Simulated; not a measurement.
# Ga2Ni, r2SCAN: a self-consistent calculation at fixed positions

Program: an electronic-structure code (development build), plane waves with its own PAW datasets. The cell is a known structure type with other elements put in, then strained and with its atoms displaced. It was generated, and needn't be a real material.

## Input

Lengths are in Å, energies in eV and positions fractional. Keys for the starting density, mixing and convergence are left out.

```yaml
crystal:
  lattice:
    - [-0.03838, 2.941723, 2.908899]
    - [2.771399, -0.03465, 2.905169]
    - [2.705928, 2.872522, 0.030821]
  atoms:
    - { symbol: Ga, position: [0.24623, 0.322819, 0.155108] }
    - { symbol: Ga, position: [0.770391, 0.811397, 0.686348] }
    - { symbol: Ni, position: [0.986058, 0.978145, 0.043785] }
kpoints:
  mp_grid: { grid: [5, 5, 6], shift: [0.5, 0.0, 0.0] }
magnetization:
  spin_polarized: false
scf:
  occupations: { method: fermi_dirac }
  lower_state_search: "off"
hamiltonian:
  pseudopotentials: { kind: paw }
  xc: r2scan
basis:
  ecutwfc: 500
```

## Result

- Free energy: -13425.9923 eV per cell, -4475.3308 eV per atom (its zero depends on the PAW datasets)
- Energy extrapolated to zero smearing: -13425.9731 eV per cell
- Valence electrons: 44
- k-points at the start of the run: 76
- Spin: not polarised

Electrons near each atom are the smooth valence density's integral over a sphere (radii in Å: Ga 1.40, Ni 1.38). The spheres may overlap, only waves up to 11 Å⁻¹ are summed, and the values aren't ionic charges.

| Atom | Electrons |
|---|---|
| Ga 1 | 12.18 |
| Ga 2 | 12.30 |
| Ni 3 | 18.14 |

Long-wave Fourier components of the smooth valence density, as its integral over the cell times exp(-iG·r), in electrons:

| h k l | d, Å | Re | Im |
|---|---|---|---|
| 1 0 0 | 3.339 | 15.7 | 1.20 |
| 0 1 0 | 3.335 | 13.6 | 2.32 |
| 1 1 1 | 3.279 | 11.6 | -0.79 |
| 0 0 1 | 3.233 | 15.2 | -3.05 |
| 1 0 1 | 2.923 | -2.63 | -10.2 |
| 1 1 0 | 2.891 | -2.71 | 11.2 |
| 0 1 1 | 2.756 | -4.23 | -3.14 |
| 2 1 1 | 2.068 | 24.6 | 0.01 |
| 0 1 -1 | 2.043 | 18.2 | -6.85 |
| 1 -1 0 | 2.043 | 23.7 | 4.52 |
| 1 2 1 | 2.005 | 23.1 | -4.43 |
| 1 0 -1 | 1.985 | 21.4 | -3.54 |
| 1 1 2 | 1.970 | 21.3 | 3.36 |
| 2 0 1 | 1.774 | 6.46 | -2.22 |

This state isn't known to be the ground state.
